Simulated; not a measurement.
# NbCl6K2, r2SCAN0: a self-consistent calculation at fixed positions

Program: an electronic-structure code (development build), plane waves with its own PAW datasets. The cell is a known structure type with other elements put in, then strained and with its atoms displaced. It was generated, and needn't be a real material.

## Input

Lengths are in Å, energies in eV and positions fractional. Keys for the starting density, mixing and convergence are left out.

```yaml
crystal:
  lattice:
    - [-0.070783, 5.178934, 5.070905]
    - [5.137808, -0.01538, 5.015501]
    - [5.099739, 5.085463, 0.022688]
  atoms:
    - { symbol: Nb, position: [0.016297, 0.009892, 0.99973] }
    - { symbol: Cl, position: [0.785917, 0.218781, 0.227289] }
    - { symbol: Cl, position: [0.212385, 0.757621, 0.250823] }
    - { symbol: Cl, position: [0.247501, 0.730537, 0.792514] }
    - { symbol: Cl, position: [0.742171, 0.238544, 0.765994] }
    - { symbol: Cl, position: [0.264814, 0.197429, 0.792356] }
    - { symbol: Cl, position: [0.764248, 0.76421, 0.216921] }
    - { symbol: K, position: [0.240503, 0.214714, 0.306383] }
    - { symbol: K, position: [0.724544, 0.745374, 0.755517] }
kpoints:
  mp_grid: { grid: [2, 2, 2], shift: [0, 0, 0] }
magnetization:
  spin_polarized: false
scf:
  occupations: { method: fermi_dirac }
hamiltonian:
  pseudopotentials: { kind: paw }
  xc: r2scan0
basis:
  ecutwfc: 500
```

## Result

The hybrid ran on the mesh above. Its free energy and density were then corrected to a 3×3×3 mesh, by adding the change that an r2SCAN run showed between the two meshes.

- Free energy: -14163.2261 eV per cell, -1573.6918 eV per atom (its zero depends on the PAW datasets)
- Valence electrons: 73
- k-points at the start of the run: 8
- Spin: not polarised

Electrons near each atom are the smooth valence density's integral over a sphere (radii in Å: Nb 1.40, Cl 1.28, K 1.40). The spheres may overlap, only waves up to 11 Å⁻¹ are summed, and the values aren't ionic charges.

| Atom | Electrons |
|---|---|
| Nb 1 | 11.38 |
| Cl 2 | 6.34 |
| Cl 3 | 6.31 |
| Cl 4 | 6.25 |
| Cl 5 | 6.22 |
| Cl 6 | 6.35 |
| Cl 7 | 6.25 |
| K 8 | 7.77 |
| K 9 | 7.77 |

Long-wave Fourier components of the smooth valence density, as its integral over the cell times exp(-iG·r), in electrons:

| h k l | d, Å | Re | Im |
|---|---|---|---|
| 1 0 0 | 5.982 | 12.2 | -1.02 |
| 0 1 0 | 5.895 | 15.4 | 0.08 |
| 1 1 1 | 5.874 | 14.0 | -1.24 |
| 0 0 1 | 5.839 | 13.9 | 0.21 |
| 0 1 1 | 5.153 | 7.47 | -0.12 |
| 1 0 1 | 5.139 | 6.91 | -4.01 |
| 1 1 0 | 5.031 | 7.54 | -2.86 |
| 1 -1 0 | 3.678 | 10.8 | -1.16 |
| 2 1 1 | 3.623 | 10.5 | -2.73 |
| 1 0 -1 | 3.611 | 10.6 | 5.22 |
| 1 1 2 | 3.601 | 10.2 | -3.09 |
| 1 2 1 | 3.589 | 10.6 | -1.24 |
| 0 1 -1 | 3.568 | 10.3 | 3.15 |
| 1 -1 -1 | 3.128 | 5.07 | 0.40 |

This state isn't known to be the ground state.
